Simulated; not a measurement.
# In3La, a composed functional: a self-consistent calculation at fixed positions

Program: an electronic-structure code (development build), plane waves with its own PAW datasets. The cell is a known structure type with other elements put in, at an estimated volume. It was generated, and needn't be a real material.

## Input

Lengths are in Å, energies in eV and positions fractional. Keys for the starting density, mixing and convergence are left out.

```yaml
crystal:
  lattice:
    - [4.692978, 0.0, 0.0]
    - [0.0, 4.692978, 0.0]
    - [0.0, 0.0, 4.692978]
  atoms:
    - { symbol: In, position: [0.0, 0.5, 0.5] }
    - { symbol: In, position: [0.5, 0.0, 0.5] }
    - { symbol: In, position: [0.5, 0.5, 0.0] }
    - { symbol: La, position: [0.0, 0.0, 0.0] }
kpoints:
  mp_grid: { grid: [4, 4, 4], shift: [0.5, 0.5, 0.5] }
magnetization:
  spin_polarized: false
scf:
  occupations: { method: fermi_dirac, width: 0.0104 }
  lower_state_search: "off"
hamiltonian:
  pseudopotentials: { kind: paw }
  xc: { exchange: { pbe: 0.65, b88: 0.35 }, correlation: lyp }
basis:
  ecutwfc: 420
```

## Result

- Free energy: -23057.8365 eV per cell, -5764.4591 eV per atom (its zero depends on the PAW datasets)
- Energy extrapolated to zero smearing: -23057.8340 eV per cell
- Valence electrons: 50
- k-points at the start of the run: 4
- Spin: not polarised

Electrons near each atom are the smooth valence density's integral over a sphere (radii in Å: In 1.40, La 1.40). The spheres may overlap, only waves up to 11 Å⁻¹ are summed, and the values aren't ionic charges.

| Atom | Electrons |
|---|---|
| In 1 | 11.51 |
| In 2 | 11.51 |
| In 3 | 11.51 |
| La 4 | 8.32 |

Long-wave Fourier components of the smooth valence density, as its integral over the cell times exp(-iG·r), in electrons:

| h k l | d, Å | Re | Im |
|---|---|---|---|
| 0 0 1 | 4.693 | -3.11 | 0.00 |
| 0 1 0 | 4.693 | -3.11 | 0.00 |
| 1 0 0 | 4.693 | -3.11 | 0.00 |
| 0 1 1 | 3.318 | -3.61 | 0.00 |
| 0 1 -1 | 3.318 | -3.61 | 0.00 |
| 1 0 1 | 3.318 | -3.61 | 0.00 |
| 1 0 -1 | 3.318 | -3.61 | 0.00 |
| 1 1 0 | 3.318 | -3.61 | 0.00 |
| 1 -1 0 | 3.318 | -3.61 | 0.00 |
| 1 1 1 | 2.709 | 23.8 | 0.00 |
| 1 1 -1 | 2.709 | 23.8 | 0.00 |
| 1 -1 1 | 2.709 | 23.8 | 0.00 |
| 1 -1 -1 | 2.709 | 23.8 | 0.00 |
| 0 0 2 | 2.346 | 19.8 | 0.00 |

This state isn't known to be the ground state.
